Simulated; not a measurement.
# Cd2Pr, PBE: a self-consistent calculation at fixed positions

Program: an electronic-structure code (development build), plane waves with its own PAW datasets. The cell matches entry 1524582 of the Crystallography Open Database, at 1.046 times its volume per atom.

## Input

Lengths are in Å, energies in eV and positions fractional. Keys for the starting density, mixing and convergence are left out.

```yaml
crystal:
  lattice:
    - [5.118373, 0.0, 0.0]
    - [-2.559186, 4.432645, 0.0]
    - [0.0, 0.0, 3.496489]
  atoms:
    - { symbol: Cd, position: [0.3333, 0.6667, 0.43] }
    - { symbol: Cd, position: [0.6667, 0.3333, 0.57] }
    - { symbol: Pr, position: [0.0, 0.0, 0.0] }
kpoints:
  mp_grid: { grid: [4, 4, 5], shift: [0.0, 0.0, 0.0] }
magnetization:
  spin_polarized: false
scf:
  occupations: { method: fermi_dirac }
  lower_state_search: "off"
hamiltonian:
  pseudopotentials: { kind: paw }
  xc: pbe
basis:
  ecutwfc: 420
```

## Result

- Free energy: -23443.7829 eV per cell, -7814.5943 eV per atom (its zero depends on the PAW datasets)
- Energy extrapolated to zero smearing: -23443.5321 eV per cell
- Valence electrons: 53
- k-points at the start of the run: 27
- Spin: not polarised

Electrons near each atom are the smooth valence density's integral over a sphere (radii in Å: Cd 1.40, Pr 1.40). The spheres may overlap, only waves up to 11 Å⁻¹ are summed, and the values aren't ionic charges.

| Atom | Electrons |
|---|---|
| Cd 1 | 18.77 |
| Cd 2 | 18.77 |
| Pr 3 | 10.42 |

Long-wave Fourier components of the smooth valence density, as its integral over the cell times exp(-iG·r), in electrons:

| h k l | d, Å | Re | Im |
|---|---|---|---|
| 1 0 0 | 4.433 | -7.96 | 0.00 |
| 0 1 0 | 4.433 | -7.96 | 0.00 |
| 1 -1 0 | 4.433 | -7.98 | 0.00 |
| 0 0 1 | 3.497 | -20.0 | 0.00 |
| 0 1 1 | 2.745 | 25.6 | 0.00 |
| 0 1 -1 | 2.745 | 6.94 | 0.00 |
| 1 0 1 | 2.745 | 6.94 | 0.00 |
| 1 0 -1 | 2.745 | 25.6 | 0.00 |
| 1 -1 1 | 2.745 | 25.6 | 0.00 |
| 1 -1 -1 | 2.745 | 6.96 | 0.00 |
| 1 1 0 | 2.559 | 28.1 | 0.00 |
| 1 -2 0 | 2.559 | 28.1 | 0.00 |
| 2 -1 0 | 2.559 | 28.1 | 0.00 |
| 2 0 0 | 2.216 | -7.05 | 0.00 |

This state isn't known to be the ground state.
